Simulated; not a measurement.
# Sb24V12, PBE: a self-consistent calculation at fixed positions

Program: an electronic-structure code (development build), plane waves with its own PAW datasets. The cell is a slab in vacuum. It was generated, and needn't be a real material.

## Input

Lengths are in Å, energies in eV and positions fractional. Keys for the starting density, mixing and convergence are left out.

```yaml
crystal:
  lattice:
    - [5.465177, 0.0, 0.0]
    - [-1.421319, -5.225783, 0.0]
    - [0.0, 0.0, 41.5618716]
  atoms:
    - { symbol: Sb, position: [0.566853, 0.742992, 0.20451437] }
    - { symbol: Sb, position: [0.002367, 0.314111, 0.31122993] }
    - { symbol: Sb, position: [0.405348, 0.866696, 0.41376814] }
    - { symbol: Sb, position: [0.819665, 0.448231, 0.51798483] }
    - { symbol: Sb, position: [0.246528, 0.01407, 0.61887057] }
    - { symbol: Sb, position: [0.66381, 0.577237, 0.72352301] }
    - { symbol: Sb, position: [0.967641, 0.341561, 0.22606281] }
    - { symbol: Sb, position: [0.385506, 0.918253, 0.32951557] }
    - { symbol: Sb, position: [0.794196, 0.470664, 0.43611099] }
    - { symbol: Sb, position: [0.218645, 0.0559, 0.53748808] }
    - { symbol: Sb, position: [0.636183, 0.625237, 0.64067275] }
    - { symbol: Sb, position: [0.038711, 0.176802, 0.74512076] }
    - { symbol: Sb, position: [0.85618, 0.821084, 0.27850604] }
    - { symbol: Sb, position: [0.272308, 0.39423, 0.38251202] }
    - { symbol: Sb, position: [0.700448, 0.945547, 0.48535687] }
    - { symbol: Sb, position: [0.106627, 0.506363, 0.58907145] }
    - { symbol: Sb, position: [0.540936, 0.100729, 0.69308908] }
    - { symbol: Sb, position: [0.96552, 0.651815, 0.79548563] }
    - { symbol: Sb, position: [0.474253, 0.215035, 0.25895885] }
    - { symbol: Sb, position: [0.885699, 0.779229, 0.36182075] }
    - { symbol: Sb, position: [0.307542, 0.357279, 0.46674307] }
    - { symbol: Sb, position: [0.735739, 0.917909, 0.56833893] }
    - { symbol: Sb, position: [0.144437, 0.4814, 0.67290978] }
    - { symbol: Sb, position: [0.578944, 0.045717, 0.77848933] }
    - { symbol: V, position: [0.099988, 0.8989, 0.21618207] }
    - { symbol: V, position: [0.523578, 0.458381, 0.32153477] }
    - { symbol: V, position: [0.947975, 0.018226, 0.42257563] }
    - { symbol: V, position: [0.370772, 0.58425, 0.52817759] }
    - { symbol: V, position: [0.789623, 0.164208, 0.63156311] }
    - { symbol: V, position: [0.204141, 0.721533, 0.73389958] }
    - { symbol: V, position: [0.321108, 0.674817, 0.26828638] }
    - { symbol: V, position: [0.742667, 0.23793, 0.37197675] }
    - { symbol: V, position: [0.157986, 0.790052, 0.47796963] }
    - { symbol: V, position: [0.589217, 0.368811, 0.57945611] }
    - { symbol: V, position: [0.99649, 0.934116, 0.68167064] }
    - { symbol: V, position: [0.42431, 0.500148, 0.7867696] }
kpoints:
  mp_grid: { grid: [4, 4, 1], shift: [0.0, 0.5, 0.0] }
magnetization:
  spin_polarized: false
scf:
  occupations: { method: gaussian, width: 0.12 }
  lower_state_search: "off"
hamiltonian:
  pseudopotentials: { kind: paw }
  xc: pbe
efield:
  axis: 3
  dipole_correction: true
basis:
  ecutwfc: 420
```

## Result

- Free energy: -190574.6204 eV per cell, -5293.7395 eV per atom (its zero depends on the PAW datasets)
- Energy extrapolated to zero smearing: -190574.4821 eV per cell
- Valence electrons: 516
- k-points at the start of the run: 8
- Spin: not polarised

Electrons near each atom are the smooth valence density's integral over a sphere (radii in Å: Sb 1.40, V 1.40). The spheres may overlap, only waves up to 11 Å⁻¹ are summed, and the values aren't ionic charges.

| Atom | Electrons |
|---|---|
| Sb 1 | 13.01 |
| Sb 2 | 13.15 |
| Sb 3 | 13.16 |
| Sb 4 | 13.17 |
| Sb 5 | 13.15 |
| Sb 6 | 13.16 |
| Sb 7 | 13.09 |
| Sb 8 | 13.17 |
| Sb 9 | 13.16 |
| Sb 10 | 13.18 |
| Sb 11 | 13.17 |
| Sb 12 | 13.15 |
| Sb 13 | 13.13 |
| Sb 14 | 13.18 |
| Sb 15 | 13.14 |
| Sb 16 | 13.17 |
| Sb 17 | 13.16 |
| Sb 18 | 13.05 |
| Sb 19 | 13.13 |
| Sb 20 | 13.17 |
| Sb 21 | 13.17 |
| Sb 22 | 13.17 |
| Sb 23 | 13.17 |
| Sb 24 | 13.10 |
| V 25 | 11.91 |
| V 26 | 12.17 |
| V 27 | 12.11 |
| V 28 | 12.19 |
| V 29 | 12.17 |
| V 30 | 12.10 |
| V 31 | 12.12 |
| V 32 | 12.14 |
| V 33 | 12.17 |
| V 34 | 12.20 |
| V 35 | 12.14 |
| V 36 | 11.89 |

Long-wave Fourier components of the smooth valence density, as its integral over the cell times exp(-iG·r), in electrons:

| h k l | d, Å | Re | Im |
|---|---|---|---|
| 0 0 1 | 41.562 | -245 | 2.70 |
| 0 0 2 | 20.781 | -89.8 | 0.71 |
| 0 0 3 | 13.854 | 34.6 | -0.04 |
| 0 0 4 | 10.390 | 64.8 | -4.28 |
| 0 0 5 | 8.312 | 17.4 | 1.87 |
| 0 0 6 | 6.927 | -29.2 | 0.93 |
| 0 0 7 | 5.937 | -35.3 | 1.83 |
| 1 0 0 | 5.274 | 2.14 | 1.88 |
| 1 0 1 | 5.232 | -4.88 | -0.20 |
| 1 0 -1 | 5.232 | 2.30 | -3.87 |
| 0 1 0 | 5.226 | -8.41 | 15.5 |
| 0 0 8 | 5.195 | 0.34 | -0.22 |
| 0 1 1 | 5.185 | 4.39 | 0.60 |
| 0 1 -1 | 5.185 | -1.67 | 11.8 |

This state isn't known to be the ground state.
